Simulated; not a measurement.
# Co2S6P2, a composed functional: a self-consistent calculation at fixed positions

Program: an electronic-structure code (development build), plane waves with its own PAW datasets. The cell is a known structure type with other elements put in, at an estimated volume. It was generated, and needn't be a real material.

## Input

Lengths are in Å, energies in eV and positions fractional. Keys for the starting density, mixing and convergence are left out.

```yaml
crystal:
  lattice:
    - [5.89765377, 0.0, 0.0]
    - [2.94882738, -5.11196289, 0.0]
    - [1.97186562, 0.0, -6.38583663]
  atoms:
    - { symbol: Co, position: [0.333, 0.334, 0.0] }
    - { symbol: Co, position: [0.667, 0.666, 0.0] }
    - { symbol: S, position: [0.751, 0.0, 0.753] }
    - { symbol: S, position: [0.249, 0.0, 0.247] }
    - { symbol: P, position: [0.057, 0.0, 0.829] }
    - { symbol: P, position: [0.943, 0.0, 0.171] }
    - { symbol: S, position: [0.414, 0.668, 0.752] }
    - { symbol: S, position: [0.918, 0.668, 0.248] }
    - { symbol: S, position: [0.586, 0.332, 0.248] }
    - { symbol: S, position: [0.082, 0.332, 0.752] }
kpoints:
  mp_grid: { grid: [4, 4, 3], shift: [0.0, 0.0, 0.5] }
magnetization:
  spin_polarized: false
scf:
  occupations: { method: fermi_dirac }
  lower_state_search: "off"
hamiltonian:
  pseudopotentials: { kind: paw }
  xc: { exchange: { rpbe: 0.6, pbe: 0.4 }, correlation: lda }
basis:
  ecutwfc: 420
```

## Result

- Free energy: -17389.0069 eV per cell, -1738.9007 eV per atom (its zero depends on the PAW datasets)
- Energy extrapolated to zero smearing: -17388.8822 eV per cell
- Valence electrons: 80
- k-points at the start of the run: 17
- Spin: not polarised

Electrons near each atom are the smooth valence density's integral over a sphere (radii in Å: Co 1.39, S 1.32, P 1.39). The spheres may overlap, only waves up to 11 Å⁻¹ are summed, and the values aren't ionic charges.

| Atom | Electrons |
|---|---|
| Co 1 | 16.32 |
| Co 2 | 16.32 |
| S 3 | 5.51 |
| S 4 | 5.51 |
| P 5 | 5.65 |
| P 6 | 5.65 |
| S 7 | 5.50 |
| S 8 | 5.50 |
| S 9 | 5.50 |
| S 10 | 5.50 |

Long-wave Fourier components of the smooth valence density, as its integral over the cell times exp(-iG·r), in electrons:

| h k l | d, Å | Re | Im |
|---|---|---|---|
| 0 0 1 | 6.386 | 35.5 | 0.00 |
| 0 1 0 | 5.112 | -8.34 | 0.00 |
| 1 1 0 | 4.935 | -8.60 | 0.00 |
| 1 0 0 | 4.935 | -8.60 | 0.00 |
| 1 1 1 | 4.509 | -9.91 | 0.00 |
| 1 0 1 | 4.509 | -9.91 | 0.00 |
| 0 1 1 | 3.991 | -11.6 | 0.00 |
| 0 1 -1 | 3.991 | -11.6 | 0.00 |
| 1 1 -1 | 3.493 | -12.8 | 0.00 |
| 1 0 -1 | 3.493 | -12.8 | 0.00 |
| 0 0 2 | 3.193 | 6.81 | 0.00 |
| 1 0 2 | 3.066 | -13.6 | 0.00 |
| 1 1 2 | 3.066 | -13.6 | 0.00 |
| 1 2 0 | 2.916 | 27.8 | 0.00 |

This state isn't known to be the ground state.
